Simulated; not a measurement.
# Cs2Cl2F8, PBE: a self-consistent calculation at fixed positions

Program: an electronic-structure code (development build), plane waves with its own PAW datasets. The cell is a known structure type with other elements put in, then strained and with its atoms displaced. It was generated, and needn't be a real material.

## Input

Lengths are in Å, energies in eV and positions fractional. Keys for the starting density, mixing and convergence are left out.

```yaml
crystal:
  lattice:
    - [0.058256, 6.645832, 0.001011]
    - [5.245076, 0.047259, -0.039639]
    - [2.695775, 3.345633, -5.98369]
  atoms:
    - { symbol: Cs, position: [0.213672, 0.207327, 0.571926] }
    - { symbol: Cs, position: [0.786937, 0.787078, 0.43185] }
    - { symbol: Cl, position: [0.500015, 0.01327, 0.998627] }
    - { symbol: Cl, position: [0.009248, 0.50034, 0.993607] }
    - { symbol: F, position: [0.34413, 0.850107, 0.306324] }
    - { symbol: F, position: [0.655845, 0.165225, 0.677993] }
    - { symbol: F, position: [0.305794, 0.614445, 0.772916] }
    - { symbol: F, position: [0.919038, 0.627336, 0.773431] }
    - { symbol: F, position: [0.691281, 0.391705, 0.226319] }
    - { symbol: F, position: [0.080971, 0.388806, 0.21425] }
    - { symbol: F, position: [0.767706, 0.990751, 0.003534] }
    - { symbol: F, position: [0.224019, 0.001081, 0.001147] }
kpoints:
  mp_grid: { grid: [3, 4, 3], shift: [0.0, 0.0, 0.5] }
magnetization:
  spin_polarized: false
scf:
  occupations: { method: fermi_dirac }
  lower_state_search: "off"
hamiltonian:
  pseudopotentials: { kind: paw }
  xc: pbe
basis:
  ecutwfc: 420
```

## Result

- Free energy: -19962.2209 eV per cell, -1663.5184 eV per atom (its zero depends on the PAW datasets)
- Energy extrapolated to zero smearing: -19962.2209 eV per cell
- Valence electrons: 88
- k-points at the start of the run: 19
- Spin: not polarised

Electrons near each atom are the smooth valence density's integral over a sphere (radii in Å: Cs 1.40, Cl 1.28, F 0.96). The spheres may overlap, only waves up to 11 Å⁻¹ are summed, and the values aren't ionic charges.

| Atom | Electrons |
|---|---|
| Cs 1 | 6.71 |
| Cs 2 | 6.71 |
| Cl 3 | 6.46 |
| Cl 4 | 6.47 |
| F 5 | 6.64 |
| F 6 | 6.62 |
| F 7 | 6.65 |
| F 8 | 6.64 |
| F 9 | 6.62 |
| F 10 | 6.66 |
| F 11 | 6.66 |
| F 12 | 6.66 |

Long-wave Fourier components of the smooth valence density, as its integral over the cell times exp(-iG·r), in electrons:

| h k l | d, Å | Re | Im |
|---|---|---|---|
| 0 0 1 | 5.964 | 11.7 | 0.07 |
| 1 0 0 | 5.806 | 4.22 | -0.23 |
| 1 0 1 | 5.804 | 4.75 | -0.53 |
| 0 1 1 | 4.827 | 2.11 | -0.06 |
| 0 1 0 | 4.774 | 3.40 | 0.29 |
| 1 1 1 | 4.153 | -19.6 | 0.48 |
| 1 -1 0 | 4.081 | -17.2 | -1.30 |
| 1 1 2 | 3.426 | -10.3 | 0.74 |
| 1 0 -1 | 3.413 | 4.16 | -1.28 |
| 1 0 2 | 3.411 | 4.08 | 0.42 |
| 1 1 0 | 3.390 | -9.36 | 0.72 |
| 1 -1 -1 | 3.387 | -9.08 | 0.29 |
| 1 -1 1 | 3.350 | -8.39 | 0.86 |
| 2 0 1 | 3.322 | -2.12 | -0.66 |

This state isn't known to be the ground state.
